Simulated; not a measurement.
# ZnTe, a composed functional: a self-consistent calculation at fixed positions

Program: an electronic-structure code (development build), plane waves with its own PAW datasets. The cell is a known structure type with other elements put in, at an estimated volume. It was generated, and needn't be a real material.

## Input

Lengths are in Å, energies in eV and positions fractional. Keys for the starting density, mixing and convergence are left out.

```yaml
crystal:
  lattice:
    - [0.0, 2.867394, 2.867394]
    - [2.867394, 0.0, 2.867394]
    - [2.867394, 2.867394, 0.0]
  atoms:
    - { symbol: Zn, position: [0.0, 0.0, 0.0] }
    - { symbol: Te, position: [0.25, 0.25, 0.25] }
kpoints:
  mp_grid: { grid: [5, 5, 5], shift: [0.0, 0.0, 0.0] }
magnetization:
  spin_polarized: false
scf:
  occupations: { method: gaussian, width: 0.0307 }
  lower_state_search: "off"
hamiltonian:
  pseudopotentials: { kind: paw }
  xc: { exchange: rpbe, correlation: vwn5 }
basis:
  ecutwfc: 420
```

## Result

- Free energy: -10407.0432 eV per cell, -5203.5216 eV per atom (its zero depends on the PAW datasets)
- Energy extrapolated to zero smearing: -10407.0432 eV per cell
- Valence electrons: 28
- k-points at the start of the run: 10
- Spin: not polarised

Electrons near each atom are the smooth valence density's integral over a sphere (radii in Å: Zn 1.40, Te 1.40). The spheres may overlap, only waves up to 11 Å⁻¹ are summed, and the values aren't ionic charges.

| Atom | Electrons |
|---|---|
| Zn 1 | 11.68 |
| Te 2 | 14.46 |

Long-wave Fourier components of the smooth valence density, as its integral over the cell times exp(-iG·r), in electrons:

| h k l | d, Å | Re | Im |
|---|---|---|---|
| 0 0 1 | 3.311 | 8.91 | -10.3 |
| 0 1 0 | 3.311 | 8.91 | -10.3 |
| 1 0 0 | 3.311 | 8.91 | -10.3 |
| 1 1 1 | 3.311 | 8.91 | 10.3 |
| 0 1 1 | 2.867 | -0.84 | 0.00 |
| 1 0 1 | 2.867 | -0.84 | 0.00 |
| 1 1 0 | 2.867 | -0.84 | 0.00 |
| 0 1 -1 | 2.028 | 12.5 | 0.00 |
| 1 0 -1 | 2.028 | 12.5 | 0.00 |
| 1 1 2 | 2.028 | 12.5 | 0.00 |
| 1 -1 0 | 2.028 | 12.5 | 0.00 |
| 1 2 1 | 2.028 | 12.5 | 0.00 |
| 2 1 1 | 2.028 | 12.5 | 0.00 |
| 0 1 2 | 1.729 | 5.56 | 4.79 |

This state isn't known to be the ground state.
